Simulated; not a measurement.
# ThAs, PBEsol: a self-consistent calculation at fixed positions

Program: an electronic-structure code (development build), plane waves with its own PAW datasets. The cell matches entry 9008741 of the Crystallography Open Database, at 1.023 times its volume per atom.

## Input

Lengths are in Å, energies in eV and positions fractional. Keys for the starting density, mixing and convergence are left out.

```yaml
crystal:
  lattice:
    - [0.0, 3.009056, 3.009056]
    - [3.009056, 0.0, 3.009056]
    - [3.009056, 3.009056, 0.0]
  atoms:
    - { symbol: Th, position: [0.0, 0.0, 0.0] }
    - { symbol: As, position: [0.5, 0.5, 0.5] }
kpoints:
  mp_grid: { grid: [5, 5, 5], shift: [0.0, 0.0, 0.0] }
magnetization:
  spin_polarized: false
scf:
  occupations: { method: fermi_dirac }
  lower_state_search: "off"
hamiltonian:
  pseudopotentials: { kind: paw }
  xc: pbesol
basis:
  ecutwfc: 420
```

## Result

- Free energy: -17871.9491 eV per cell, -8935.9746 eV per atom (its zero depends on the PAW datasets)
- Energy extrapolated to zero smearing: -17871.9282 eV per cell
- Valence electrons: 27
- k-points at the start of the run: 10
- Spin: not polarised

Electrons near each atom are the smooth valence density's integral over a sphere (radii in Å: Th 1.40, As 1.40). The spheres may overlap, only waves up to 11 Å⁻¹ are summed, and the values aren't ionic charges.

| Atom | Electrons |
|---|---|
| Th 1 | 8.52 |
| As 2 | 14.31 |

Long-wave Fourier components of the smooth valence density, as its integral over the cell times exp(-iG·r), in electrons:

| h k l | d, Å | Re | Im |
|---|---|---|---|
| 0 0 1 | 3.475 | -6.12 | 0.00 |
| 0 1 0 | 3.475 | -6.12 | 0.00 |
| 1 0 0 | 3.475 | -6.12 | 0.00 |
| 1 1 1 | 3.475 | -6.12 | 0.00 |
| 0 1 1 | 3.009 | 13.9 | 0.00 |
| 1 0 1 | 3.009 | 13.9 | 0.00 |
| 1 1 0 | 3.009 | 13.9 | 0.00 |
| 1 2 1 | 2.128 | 8.99 | 0.00 |
| 2 1 1 | 2.128 | 8.99 | 0.00 |
| 0 1 -1 | 2.128 | 8.99 | 0.00 |
| 1 0 -1 | 2.128 | 8.99 | 0.00 |
| 1 1 2 | 2.128 | 8.99 | 0.00 |
| 1 -1 0 | 2.128 | 8.99 | 0.00 |
| 0 1 2 | 1.815 | -5.80 | 0.00 |

This state isn't known to be the ground state.
